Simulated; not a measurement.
# S4Ga2Cd, r2SCAN: a self-consistent calculation at fixed positions

Program: an electronic-structure code (development build), plane waves with its own PAW datasets. The cell is a known structure type with other elements put in, then strained and with its atoms displaced. It was generated, and needn't be a real material.

## Input

Lengths are in Å, energies in eV and positions fractional. Keys for the starting density, mixing and convergence are left out.

```yaml
crystal:
  lattice:
    - [-0.164598, 5.368272, -0.000572]
    - [5.605479, -0.164598, -0.122966]
    - [2.835313, 2.602371, -5.379458]
  atoms:
    - { symbol: S, position: [0.380592, 0.372301, 0.746351] }
    - { symbol: S, position: [0.623378, 0.134487, 0.257314] }
    - { symbol: S, position: [0.87561, 0.88359, 0.73097] }
    - { symbol: S, position: [0.125872, 0.617167, 0.254022] }
    - { symbol: Ga, position: [0.760072, 0.242846, 0.504409] }
    - { symbol: Ga, position: [0.489227, 0.490876, 0.003502] }
    - { symbol: Cd, position: [0.001379, 0.000381, 0.992764] }
kpoints:
  mp_grid: { grid: [4, 4, 4], shift: [0.0, 0.5, 0.0] }
magnetization:
  spin_polarized: false
scf:
  occupations: { method: fermi_dirac, width: 0.0733 }
  lower_state_search: "off"
hamiltonian:
  pseudopotentials: { kind: paw }
  xc: r2scan
basis:
  ecutwfc: 500
```

## Result

- Free energy: -19477.1354 eV per cell, -2782.4479 eV per atom (its zero depends on the PAW datasets)
- Energy extrapolated to zero smearing: -19477.1354 eV per cell
- Valence electrons: 70
- k-points at the start of the run: 32
- Spin: not polarised

Electrons near each atom are the smooth valence density's integral over a sphere (radii in Å: S 1.32, Ga 1.40, Cd 1.40). The spheres may overlap, only waves up to 11 Å⁻¹ are summed, and the values aren't ionic charges.

| Atom | Electrons |
|---|---|
| S 1 | 5.46 |
| S 2 | 5.39 |
| S 3 | 5.46 |
| S 4 | 5.42 |
| Ga 5 | 12.31 |
| Ga 6 | 12.09 |
| Cd 7 | 19.03 |

Long-wave Fourier components of the smooth valence density, as the integral over the cell of the density times exp(-iG·r), in electrons:

| h k l | d, Å | Re | Im |
|---|---|---|---|
| 0 0 1 | 5.314 | 16.2 | 0.81 |
| 0 1 1 | 5.041 | 5.29 | 11.6 |
| 0 1 0 | 4.864 | 6.27 | -12.1 |
| 1 0 1 | 4.791 | 4.54 | -11.1 |
| 1 0 0 | 4.782 | 6.42 | 9.94 |
| 1 -1 0 | 3.992 | 15.6 | 1.05 |
| 1 1 1 | 3.760 | 15.0 | 1.50 |
| 1 -1 -1 | 3.238 | 32.7 | -13.2 |
| 1 -1 1 | 3.147 | 32.0 | 10.6 |
| 1 1 2 | 3.115 | 32.2 | -10.1 |
| 0 1 2 | 3.054 | 5.00 | -7.79 |
| 1 1 0 | 3.026 | 31.8 | 11.5 |
| 1 0 2 | 2.958 | 5.89 | 9.19 |
| 1 0 -1 | 2.953 | 4.07 | -10.5 |

This state isn't known to be the ground state.
